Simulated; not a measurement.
# N12Cu2Pt2, a composed functional: a self-consistent calculation at fixed positions

Program: an electronic-structure code (development build), plane waves with its own PAW datasets. The cell is a known structure type with other elements put in, then strained and with its atoms displaced. It was generated, and needn't be a real material.

## Input

Lengths are in Å, energies in eV and positions fractional. Keys for the starting density, mixing and convergence are left out.

```yaml
crystal:
  lattice:
    - [2.318522, 4.053218, 0.030765]
    - [-4.742769, 0.013406, 0.01721]
    - [-2.294176, -1.213016, 8.898904]
  atoms:
    - { symbol: "N", position: [0.360995, 0.272269, 0.129071] }
    - { symbol: "N", position: [0.621543, 0.742973, 0.883837] }
    - { symbol: Cu, position: [0.017624, 0.00539, 0.00886] }
    - { symbol: Cu, position: [0.494753, 0.510686, 0.486783] }
    - { symbol: "N", position: [0.717195, 0.946755, 0.128403] }
    - { symbol: "N", position: [0.275783, 0.035253, 0.878141] }
    - { symbol: "N", position: [0.472603, 0.844952, 0.373069] }
    - { symbol: "N", position: [0.527365, 0.156673, 0.617369] }
    - { symbol: "N", position: [0.969735, 0.5716, 0.123582] }
    - { symbol: "N", position: [0.990021, 0.414526, 0.86592] }
    - { symbol: "N", position: [0.089711, 0.208477, 0.370909] }
    - { symbol: "N", position: [0.901639, 0.806301, 0.619286] }
    - { symbol: "N", position: [0.756148, 0.498787, 0.376454] }
    - { symbol: "N", position: [0.259713, 0.509847, 0.624066] }
    - { symbol: Pt, position: [0.742026, 0.228704, 0.26009] }
    - { symbol: Pt, position: [0.250138, 0.783016, 0.750239] }
kpoints:
  mp_grid: { grid: [5, 5, 2], shift: [0.0, 0.0, 0.0] }
magnetization:
  spin_polarized: false
scf:
  occupations: { method: fermi_dirac }
  lower_state_search: "off"
hamiltonian:
  pseudopotentials: { kind: paw }
  xc: { exchange: pbe, correlation: lyp }
basis:
  ecutwfc: 420
```

## Result

- Free energy: -42837.9439 eV per cell, -2677.3715 eV per atom (its zero depends on the PAW datasets)
- Energy extrapolated to zero smearing: -42837.6858 eV per cell
- Valence electrons: 134
- k-points at the start of the run: 26
- Spin: not polarised

Electrons near each atom are the smooth valence density's integral over a sphere (radii in Å: N 1.02, Cu 1.40, Pt 1.40). The spheres may overlap, only waves up to 11 Å⁻¹ are summed, and the values aren't ionic charges.

| Atom | Electrons |
|---|---|
| N 1 | 4.63 |
| N 2 | 4.57 |
| Cu 3 | 20.01 |
| Cu 4 | 20.52 |
| N 5 | 4.62 |
| N 6 | 4.78 |
| N 7 | 4.91 |
| N 8 | 4.66 |
| N 9 | 4.72 |
| N 10 | 4.69 |
| N 11 | 4.84 |
| N 12 | 4.67 |
| N 13 | 4.81 |
| N 14 | 4.60 |
| Pt 15 | 18.84 |
| Pt 16 | 18.59 |

Long-wave Fourier components of the smooth valence density, as its integral over the cell times exp(-iG·r), in electrons:

| h k l | d, Å | Re | Im |
|---|---|---|---|
| 0 0 1 | 8.902 | -1.27 | -3.10 |
| 0 0 2 | 4.451 | 5.57 | 2.68 |
| 0 1 0 | 4.069 | 3.30 | 0.60 |
| 1 0 0 | 4.027 | -1.09 | -1.48 |
| 1 -1 -1 | 4.011 | -4.01 | -0.23 |
| 0 1 1 | 3.950 | 4.97 | 1.19 |
| 1 -1 0 | 3.907 | 7.03 | -0.74 |
| 1 0 -1 | 3.857 | 4.41 | -2.82 |
| 1 0 1 | 3.507 | 58.4 | -0.78 |
| 0 1 -1 | 3.493 | 56.1 | -2.07 |
| 1 -1 -2 | 3.450 | 57.2 | 3.28 |
| 0 1 2 | 3.279 | -2.81 | -2.26 |
| 1 -1 1 | 3.260 | 5.13 | -5.32 |
| 1 0 -2 | 3.194 | 1.10 | 2.25 |

This state isn't known to be the ground state.
